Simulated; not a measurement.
# Ge2Ca2, r2SCAN: a self-consistent calculation at fixed positions

Program: an electronic-structure code (development build), plane waves with its own PAW datasets. The cell is a known structure type with other elements put in, at an estimated volume. It was generated, and needn't be a real material.

## Input

Lengths are in Å, energies in eV and positions fractional. Keys for the starting density, mixing and convergence are left out.

```yaml
crystal:
  lattice:
    - [-3.968871, 0.0, 0.0]
    - [0.0, -4.65911, 0.0]
    - [0.0, 2.329555, 5.478768]
  atoms:
    - { symbol: Ge, position: [0.75, 0.07, 0.14] }
    - { symbol: Ge, position: [0.25, 0.93, 0.86] }
    - { symbol: Ca, position: [0.75, 0.36, 0.72] }
    - { symbol: Ca, position: [0.25, 0.64, 0.28] }
kpoints:
  mp_grid: { grid: [5, 4, 4], shift: [0.0, 0.0, 0.5] }
magnetization:
  spin_polarized: false
scf:
  occupations: { method: fermi_dirac }
  lower_state_search: "off"
hamiltonian:
  pseudopotentials: { kind: paw }
  xc: r2scan
basis:
  ecutwfc: 500
```

## Result

- Free energy: -12252.1435 eV per cell, -3063.0359 eV per atom (its zero depends on the PAW datasets)
- Energy extrapolated to zero smearing: -12252.1245 eV per cell
- Valence electrons: 48
- k-points at the start of the run: 18
- Spin: not polarised

Electrons near each atom are the smooth valence density's integral over a sphere (radii in Å: Ge 1.40, Ca 1.40). The spheres may overlap, only waves up to 11 Å⁻¹ are summed, and the values aren't ionic charges.

| Atom | Electrons |
|---|---|
| Ge 1 | 13.08 |
| Ge 2 | 13.08 |
| Ca 3 | 8.41 |
| Ca 4 | 8.41 |

Long-wave Fourier components of the smooth valence density, as its integral over the cell times exp(-iG·r), in electrons:

| h k l | d, Å | Re | Im |
|---|---|---|---|
| 0 0 1 | 5.479 | 12.8 | 0.00 |
| 0 1 0 | 4.288 | 11.7 | 0.00 |
| 0 1 -1 | 4.288 | 11.7 | 0.00 |
| 1 0 1 | 3.214 | 4.20 | 0.00 |
| 1 0 -1 | 3.214 | -4.20 | 0.00 |
| 1 1 0 | 2.913 | 16.6 | 0.00 |
| 1 1 -1 | 2.913 | -16.6 | 0.00 |
| 1 -1 0 | 2.913 | -16.6 | 0.00 |
| 1 -1 1 | 2.913 | 16.6 | 0.00 |
| 0 1 1 | 2.874 | 14.1 | 0.00 |
| 0 1 -2 | 2.874 | 14.1 | 0.00 |
| 0 0 2 | 2.739 | -13.3 | 0.00 |
| 0 2 -1 | 2.330 | 24.9 | 0.00 |
| 1 1 1 | 2.328 | 20.0 | 0.00 |

This state isn't known to be the ground state.
